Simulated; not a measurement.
# Cd2Cl4BAs, r2SCAN: a self-consistent calculation at fixed positions

Program: an electronic-structure code (development build), plane waves with its own PAW datasets. The cell is a stack of two films. It was generated, and needn't be a real material.

## Input

Lengths are in Å, energies in eV and positions fractional. Keys for the starting density, mixing and convergence are left out.

```yaml
crystal:
  lattice:
    - [3.632529, -0.131426, 0.141599]
    - [-1.930082, 3.257626, -0.138051]
    - [0.651673, -0.357386, 16.970942]
  atoms:
    - { symbol: Cd, position: [0.071346, 0.218624, 0.195609] }
    - { symbol: Cd, position: [0.742383, 0.475061, 0.60093] }
    - { symbol: Cl, position: [0.424784, 0.75699, 0.097635] }
    - { symbol: Cl, position: [0.093749, 0.136217, 0.487794] }
    - { symbol: Cl, position: [0.84379, 0.657553, 0.308861] }
    - { symbol: Cl, position: [0.485247, 0.872224, 0.697999] }
    - { symbol: B, position: [0.952519, 0.604946, 0.882934] }
    - { symbol: As, position: [0.634172, 0.926316, 0.9138] }
kpoints:
  mp_grid: { grid: [6, 6, 1], shift: [0.0, 0.0, 0.5] }
magnetization:
  spin_polarized: false
scf:
  occupations: { method: fermi_dirac, width: 0.1375 }
  lower_state_search: "off"
hamiltonian:
  pseudopotentials: { kind: paw }
  xc: r2scan
basis:
  ecutwfc: 500
```

## Result

- Free energy: -25896.7117 eV per cell, -3237.0890 eV per atom (its zero depends on the PAW datasets)
- Energy extrapolated to zero smearing: -25896.7089 eV per cell
- Valence electrons: 86
- k-points at the start of the run: 20
- Spin: not polarised

Electrons near each atom are the smooth valence density's integral over a sphere (radii in Å: Cd 1.40, Cl 1.28, B 1.15, As 1.40). The spheres may overlap, only waves up to 11 Å⁻¹ are summed, and the values aren't ionic charges.

| Atom | Electrons |
|---|---|
| Cd 1 | 18.53 |
| Cd 2 | 18.47 |
| Cl 3 | 6.23 |
| Cl 4 | 6.13 |
| Cl 5 | 6.13 |
| Cl 6 | 6.20 |
| B 7 | 2.45 |
| As 8 | 14.11 |

Long-wave Fourier components of the smooth valence density, as its integral over the cell times exp(-iG·r), in electrons:

| h k l | d, Å | Re | Im |
|---|---|---|---|
| 0 0 1 | 16.923 | -0.37 | -1.70 |
| 0 0 2 | 8.462 | -3.38 | -19.1 |
| 0 0 3 | 5.641 | -8.50 | 32.9 |
| 0 0 4 | 4.231 | -15.8 | 15.0 |
| 0 0 5 | 3.385 | 1.61 | 4.32 |
| 1 -1 0 | 3.244 | 3.72 | 9.67 |
| 1 -1 1 | 3.238 | 6.93 | 10.9 |
| 0 1 0 | 3.184 | 0.40 | -3.47 |
| 0 1 -1 | 3.151 | 28.7 | 8.13 |
| 1 -1 -1 | 3.136 | -14.1 | 38.4 |
| 1 -1 2 | 3.121 | -11.3 | -7.49 |
| 0 1 1 | 3.108 | 4.54 | 3.10 |
| 1 0 0 | 3.056 | 4.26 | 14.7 |
| 1 0 1 | 3.031 | -21.0 | -24.5 |

This state isn't known to be the ground state.
